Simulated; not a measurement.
# Cs2Cu4I6, a composed functional: a self-consistent calculation at fixed positions

Program: an electronic-structure code (development build), plane waves with its own PAW datasets. The cell is a slab in vacuum. It was generated, and needn't be a real material.

## Input

Lengths are in Å, energies in eV and positions fractional. Keys for the starting density, mixing and convergence are left out.

```yaml
crystal:
  lattice:
    - [6.120584, 0.0, 0.0]
    - [-0.002411, 8.465479, 0.0]
    - [0.0, 0.0, 23.89542025]
  atoms:
    - { symbol: Cs, position: [0.751284, 0.653473, 0.3557167] }
    - { symbol: Cs, position: [0.242446, 0.23515, 0.47663147] }
    - { symbol: Cu, position: [0.990934, 0.715735, 0.5375876] }
    - { symbol: Cu, position: [0.498733, 0.950792, 0.63800337] }
    - { symbol: Cu, position: [0.002051, 0.950282, 0.6389306] }
    - { symbol: Cu, position: [0.493157, 0.714936, 0.53691395] }
    - { symbol: I, position: [0.751294, 0.983107, 0.54667946] }
    - { symbol: I, position: [0.251006, 0.691337, 0.62959008] }
    - { symbol: I, position: [0.752171, 0.47395, 0.53037059] }
    - { symbol: I, position: [0.250035, 0.200547, 0.6442833] }
    - { symbol: I, position: [0.244786, 0.759009, 0.44945424] }
    - { symbol: I, position: [0.752285, 0.131988, 0.38164357] }
kpoints:
  mp_grid: { grid: [3, 2, 1], shift: [0.0, 0.5, 0.0] }
magnetization:
  spin_polarized: false
scf:
  occupations: { method: fermi_dirac, width: 0.1285 }
  lower_state_search: "off"
hamiltonian:
  pseudopotentials: { kind: paw }
  xc: { exchange: { slater: 0.44, rpbe: 0.56 }, correlation: pbe }
efield:
  axis: 3
  dipole_correction: true
basis:
  ecutwfc: 420
```

## Result

- Free energy: -82022.0346 eV per cell, -6835.1696 eV per atom (its zero depends on the PAW datasets)
- Energy extrapolated to zero smearing: -82022.0324 eV per cell
- Valence electrons: 196
- k-points at the start of the run: 3
- Spin: not polarised

Electrons near each atom are the smooth valence density's integral over a sphere (radii in Å: Cs 1.40, Cu 1.40, I 1.40). The spheres may overlap, only waves up to 11 Å⁻¹ are summed, and the values aren't ionic charges.

| Atom | Electrons |
|---|---|
| Cs 1 | 6.66 |
| Cs 2 | 6.68 |
| Cu 3 | 18.45 |
| Cu 4 | 18.28 |
| Cu 5 | 18.27 |
| Cu 6 | 18.42 |
| I 7 | 15.08 |
| I 8 | 15.10 |
| I 9 | 15.16 |
| I 10 | 15.10 |
| I 11 | 15.14 |
| I 12 | 15.09 |

Long-wave Fourier components of the smooth valence density, as its integral over the cell times exp(-iG·r), in electrons:

| h k l | d, Å | Re | Im |
|---|---|---|---|
| 0 0 1 | 23.895 | -158 | 46.4 |
| 0 0 2 | 11.948 | 71.5 | -64.3 |
| 0 1 0 | 8.466 | 34.3 | 48.0 |
| 0 1 1 | 7.979 | -35.2 | -22.9 |
| 0 1 -1 | 7.979 | -5.29 | -65.5 |
| 0 0 3 | 7.965 | 7.28 | 47.3 |
| 0 1 2 | 6.907 | 13.6 | 9.96 |
| 0 1 -2 | 6.907 | -37.2 | 59.1 |
| 1 0 0 | 6.121 | 1.28 | 0.03 |
| 0 0 4 | 5.974 | -34.2 | -14.7 |
| 1 0 1 | 5.929 | 23.9 | -4.15 |
| 1 0 -1 | 5.929 | -26.1 | -3.65 |
| 0 1 3 | 5.801 | 11.7 | -16.3 |
| 0 1 -3 | 5.801 | 67.0 | -29.5 |

This state isn't known to be the ground state.
